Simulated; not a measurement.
# TbRu2B2, PBE: a self-consistent calculation at fixed positions

Program: an electronic-structure code (development build), plane waves with its own PAW datasets. The cell is a crystal's, with a point defect. It was generated, and needn't be a real material.

## Input

Lengths are in Å, energies in eV and positions fractional. Keys for the starting density, mixing and convergence are left out.

```yaml
crystal:
  lattice:
    - [5.570949, -0.010195, 0.025909]
    - [-2.794303, 4.73182, 0.024651]
    - [0.014192, 0.023785, 2.988254]
  atoms:
    - { symbol: Tb, position: [0.953875, 0.958043, 0.04547] }
    - { symbol: Ru, position: [0.452665, 0.976432, 0.417263] }
    - { symbol: Ru, position: [0.468866, 0.498556, 0.448116] }
    - { symbol: B, position: [0.343837, 0.642841, 0.947679] }
    - { symbol: B, position: [0.655494, 0.304897, 0.99169] }
kpoints:
  mp_grid: { grid: [4, 4, 6], shift: [0.0, 0.5, 0.5] }
magnetization:
  spin_polarized: false
scf:
  occupations: { method: fermi_dirac }
  lower_state_search: "off"
hamiltonian:
  pseudopotentials: { kind: paw }
  xc: pbe
basis:
  ecutwfc: 420
```

## Result

- Free energy: -22007.5604 eV per cell, -4401.5121 eV per atom (its zero depends on the PAW datasets)
- Energy extrapolated to zero smearing: -22007.1528 eV per cell
- Valence electrons: 57
- k-points at the start of the run: 48
- Spin: not polarised

Electrons near each atom are the smooth valence density's integral over a sphere (radii in Å: Tb 1.40, Ru 1.40, B 1.15). The spheres may overlap, only waves up to 11 Å⁻¹ are summed, and the values aren't ionic charges.

| Atom | Electrons |
|---|---|
| Tb 1 | 16.97 |
| Ru 2 | 15.47 |
| Ru 3 | 15.60 |
| B 4 | 3.19 |
| B 5 | 2.71 |

Long-wave Fourier components of the smooth valence density, as the integral over the cell of the density times exp(-iG·r), in electrons:

| h k l | d, Å | Re | Im |
|---|---|---|---|
| 1 -1 0 | 4.807 | 13.2 | 1.23 |
| 1 0 0 | 4.791 | -13.1 | -2.01 |
| 0 1 0 | 4.726 | 12.3 | 5.42 |
| 0 0 1 | 2.988 | -3.78 | -10.7 |
| 2 -1 0 | 2.785 | 12.4 | 3.47 |
| 1 -2 0 | 2.747 | -4.81 | -4.99 |
| 1 1 0 | 2.738 | 12.0 | 4.04 |
| 1 0 1 | 2.554 | 21.9 | 9.85 |
| 0 1 1 | 2.544 | 10.4 | -2.96 |
| 1 -1 1 | 2.538 | 8.03 | -1.51 |
| 1 -1 -1 | 2.538 | 8.67 | 1.47 |
| 1 0 -1 | 2.517 | 22.8 | 2.76 |
| 0 1 -1 | 2.507 | 8.13 | 5.71 |
| 2 -2 0 | 2.404 | 22.8 | 5.80 |

This state isn't known to be the ground state. Spin polarisation was switched off, and a magnetic state may lie much lower.
